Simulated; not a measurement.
# Ta2Rb4S8Cu2, r2SCAN: a self-consistent calculation at fixed positions

Program: an electronic-structure code (development build), plane waves with its own PAW datasets. The cell matches entry 7222723 of the Crystallography Open Database, at 0.979 times its volume per atom.

## Input

Lengths are in Å, energies in eV and positions fractional. Keys for the starting density, mixing and convergence are left out.

```yaml
crystal:
  lattice:
    - [0.0, 6.70857418, 11.84327475]
    - [2.77935156, 0.0, 11.84327475]
    - [2.77935156, 6.70857418, 0.0]
  atoms:
    - { symbol: Ta, position: [0.625, 0.625, 0.625] }
    - { symbol: Ta, position: [0.375, 0.375, 0.375] }
    - { symbol: Rb, position: [0.4472, 0.4472, 0.8028] }
    - { symbol: Rb, position: [0.8028, 0.8028, 0.4472] }
    - { symbol: Rb, position: [0.5528, 0.5528, 0.1972] }
    - { symbol: Rb, position: [0.1972, 0.1972, 0.5528] }
    - { symbol: S, position: [0.53889, 0.81983, 0.90597] }
    - { symbol: S, position: [0.81983, 0.53889, 0.23531] }
    - { symbol: S, position: [0.23531, 0.90597, 0.81983] }
    - { symbol: S, position: [0.90597, 0.23531, 0.53889] }
    - { symbol: S, position: [0.46111, 0.18017, 0.09403] }
    - { symbol: S, position: [0.18017, 0.46111, 0.76469] }
    - { symbol: S, position: [0.76469, 0.09403, 0.18017] }
    - { symbol: S, position: [0.09403, 0.76469, 0.46111] }
    - { symbol: Cu, position: [0.125, 0.125, 0.125] }
    - { symbol: Cu, position: [0.875, 0.875, 0.875] }
kpoints:
  mp_grid: { grid: [4, 4, 4], shift: [0.5, 0.5, 0.0] }
magnetization:
  spin_polarized: false
scf:
  occupations: { method: gaussian, width: 0.0456 }
  lower_state_search: "off"
hamiltonian:
  pseudopotentials: { kind: paw }
  xc: r2scan
basis:
  ecutwfc: 500
```

## Result

- Free energy: -53530.1167 eV per cell, -3345.6323 eV per atom (its zero depends on the PAW datasets)
- Energy extrapolated to zero smearing: -53530.1167 eV per cell
- Valence electrons: 148
- k-points at the start of the run: 15
- Spin: not polarised

Electrons near each atom are the smooth valence density's integral over a sphere (radii in Å: Ta 1.40, Rb 1.40, S 1.32, Cu 1.40). The spheres may overlap, only waves up to 11 Å⁻¹ are summed, and the values aren't ionic charges.

| Atom | Electrons |
|---|---|
| Ta 1 | 11.62 |
| Ta 2 | 11.62 |
| Rb 3 | 7.44 |
| Rb 4 | 7.44 |
| Rb 5 | 7.44 |
| Rb 6 | 7.44 |
| S 7 | 5.47 |
| S 8 | 5.47 |
| S 9 | 5.47 |
| S 10 | 5.47 |
| S 11 | 5.47 |
| S 12 | 5.47 |
| S 13 | 5.47 |
| S 14 | 5.47 |
| Cu 15 | 18.79 |
| Cu 16 | 18.79 |

Long-wave Fourier components of the smooth valence density, as its integral over the cell times exp(-iG·r), in electrons:

| h k l | d, Å | Re | Im |
|---|---|---|---|
| 2 2 0 | 5.922 | -57.5 | 0.00 |
| 0 1 -1 | 5.837 | 49.2 | 0.00 |
| 2 1 1 | 5.837 | -49.2 | 0.00 |
| 0 0 1 | 5.019 | 5.70 | 0.00 |
| 0 1 0 | 5.019 | 5.70 | 0.00 |
| 1 0 0 | 5.019 | 5.70 | 0.00 |
| 1 1 1 | 5.019 | -5.70 | 0.00 |
| 1 1 -1 | 4.305 | 14.6 | 0.00 |
| 1 2 0 | 4.305 | -14.6 | 0.00 |
| 2 1 0 | 4.305 | -14.6 | 0.00 |
| 2 2 1 | 4.305 | -14.6 | 0.00 |
| 2 2 -1 | 3.482 | -11.2 | 0.00 |
| 2 3 0 | 3.482 | -11.2 | 0.00 |
| 3 2 0 | 3.482 | -11.2 | 0.00 |

This state isn't known to be the ground state.
